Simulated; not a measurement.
# TmTe, PBE: a self-consistent calculation at fixed positions

Program: an electronic-structure code (development build), plane waves with its own PAW datasets. The cell is a known structure type with other elements put in, then strained and with its atoms displaced. It was generated, and needn't be a real material.

## Input

Lengths are in Å, energies in eV and positions fractional. Keys for the starting density, mixing and convergence are left out.

```yaml
crystal:
  lattice:
    - [0.010968, 3.121606, 3.134193]
    - [3.143401, 0.010183, 3.134978]
    - [3.138888, 3.117878, 0.014695]
  atoms:
    - { symbol: Tm, position: [0.023412, 0.007654, 0.990566] }
    - { symbol: Te, position: [0.516411, 0.491421, 0.519714] }
kpoints:
  mp_grid: { grid: [5, 5, 5], shift: [0.0, 0.0, 0.0] }
magnetization:
  spin_polarized: false
scf:
  occupations: { method: fermi_dirac }
  lower_state_search: "off"
hamiltonian:
  pseudopotentials: { kind: paw }
  xc: pbe
basis:
  ecutwfc: 420
```

## Result

- Free energy: -19894.4974 eV per cell, -9947.2487 eV per atom (its zero depends on the PAW datasets)
- Energy extrapolated to zero smearing: -19894.3133 eV per cell
- Valence electrons: 39
- k-points at the start of the run: 63
- Spin: not polarised

Electrons near each atom are the smooth valence density's integral over a sphere (radii in Å: Tm 1.40, Te 1.40). The spheres may overlap, only waves up to 11 Å⁻¹ are summed, and the values aren't ionic charges.

| Atom | Electrons |
|---|---|
| Tm 1 | 20.87 |
| Te 2 | 14.32 |

Long-wave Fourier components of the smooth valence density, as the integral over the cell of the density times exp(-iG·r), in electrons:

| h k l | d, Å | Re | Im |
|---|---|---|---|
| 1 1 1 | 3.623 | 6.43 | -0.47 |
| 0 1 0 | 3.607 | 6.43 | -1.43 |
| 1 0 0 | 3.606 | 6.30 | -1.42 |
| 0 0 1 | 3.600 | 6.49 | 2.39 |
| 0 1 1 | 3.136 | 26.0 | -0.50 |
| 1 1 0 | 3.127 | 25.6 | -3.62 |
| 1 0 1 | 3.115 | 25.5 | -3.60 |
| 1 2 1 | 2.220 | 19.4 | -3.17 |
| 1 1 2 | 2.212 | 19.3 | -2.97 |
| 2 1 1 | 2.212 | 18.8 | -5.44 |
| 1 0 -1 | 2.209 | 19.3 | -2.49 |
| 1 -1 0 | 2.208 | 19.4 | -2.33 |
| 0 1 -1 | 2.202 | 19.4 | -0.18 |
| 1 2 2 | 1.894 | 5.69 | -0.06 |

This state isn't known to be the ground state. Spin polarisation was switched off, and a magnetic state may lie much lower.
